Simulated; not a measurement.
# Ga4SrRhF6O2, r2SCAN: a self-consistent calculation at fixed positions

Program: an electronic-structure code (development build), plane waves with its own PAW datasets. The cell is a stack of two films. It was generated, and needn't be a real material.

## Input

Lengths are in Å, energies in eV and positions fractional. Keys for the starting density, mixing and convergence are left out.

```yaml
crystal:
  lattice:
    - [4.651651, -0.002108, 0.0014]
    - [1.584238, -5.238525, 0.006248]
    - [0.002905, -0.010643, 9.652259]
  atoms:
    - { symbol: Ga, position: [0.406521, 0.475351, 0.101532] }
    - { symbol: Ga, position: [0.981805, 0.29574, 0.317682] }
    - { symbol: Ga, position: [0.380285, 0.515649, 0.378833] }
    - { symbol: Ga, position: [0.005279, 0.252828, 0.048] }
    - { symbol: Sr, position: [0.6897, 0.893825, 0.216255] }
    - { symbol: Rh, position: [0.867981, 0.476412, 0.780089] }
    - { symbol: F, position: [0.561166, 0.714641, 0.819415] }
    - { symbol: F, position: [0.201299, 0.199873, 0.741145] }
    - { symbol: O, position: [0.456442, 0.923096, 0.567579] }
    - { symbol: O, position: [0.343291, 0.765344, 0.533642] }
    - { symbol: F, position: [0.773817, 0.199556, 0.888361] }
    - { symbol: F, position: [0.996491, 0.71741, 0.673517] }
    - { symbol: F, position: [0.070616, 0.570447, 0.930081] }
    - { symbol: F, position: [0.702257, 0.326165, 0.635426] }
kpoints:
  mp_grid: { grid: [4, 4, 2], shift: [0.5, 0.5, 0.0] }
magnetization:
  spin_polarized: false
scf:
  occupations: { method: cold, width: 0.0366 }
  lower_state_search: "off"
hamiltonian:
  pseudopotentials: { kind: paw }
  xc: r2scan
total_charge: 2
basis:
  ecutwfc: 500
```

## Result

- Free energy: -31126.0903 eV per cell, -2223.2922 eV per atom (its zero depends on the PAW datasets)
- Energy extrapolated to zero smearing: -31126.0900 eV per cell
- Valence electrons: 131
- k-points at the start of the run: 16
- Spin: not polarised

Electrons near each atom are the smooth valence density's integral over a sphere (radii in Å: Ga 1.40, Sr 1.40, Rh 1.40, F 0.96, O 0.95). The spheres may overlap, only waves up to 11 Å⁻¹ are summed, and the values aren't ionic charges.

| Atom | Electrons |
|---|---|
| Ga 1 | 11.79 |
| Ga 2 | 11.82 |
| Ga 3 | 11.88 |
| Ga 4 | 12.01 |
| Sr 5 | 7.97 |
| Rh 6 | 17.69 |
| F 7 | 6.82 |
| F 8 | 6.65 |
| O 9 | 5.93 |
| O 10 | 6.04 |
| F 11 | 6.69 |
| F 12 | 6.63 |
| F 13 | 6.76 |
| F 14 | 6.65 |

Long-wave Fourier components of the smooth valence density, as its integral over the cell times exp(-iG·r), in electrons:

| h k l | d, Å | Re | Im |
|---|---|---|---|
| 0 0 1 | 9.652 | 7.80 | 11.6 |
| 0 1 0 | 5.238 | -36.0 | -15.2 |
| 0 0 2 | 4.826 | -15.7 | 2.21 |
| 0 1 1 | 4.608 | -14.7 | -16.1 |
| 0 1 -1 | 4.599 | -0.36 | -9.90 |
| 1 0 0 | 4.452 | 10.5 | 3.85 |
| 1 0 -1 | 4.043 | 26.7 | -2.26 |
| 1 0 1 | 4.043 | 0.60 | 16.9 |
| 1 1 0 | 4.015 | 2.42 | -19.9 |
| 1 1 1 | 3.709 | 7.71 | -10.2 |
| 1 1 -1 | 3.705 | -17.0 | 11.7 |
| 0 1 2 | 3.553 | 7.96 | -9.54 |
| 0 1 -2 | 3.545 | 2.86 | 13.4 |
| 1 0 -2 | 3.272 | -5.89 | -23.5 |

This state isn't known to be the ground state.
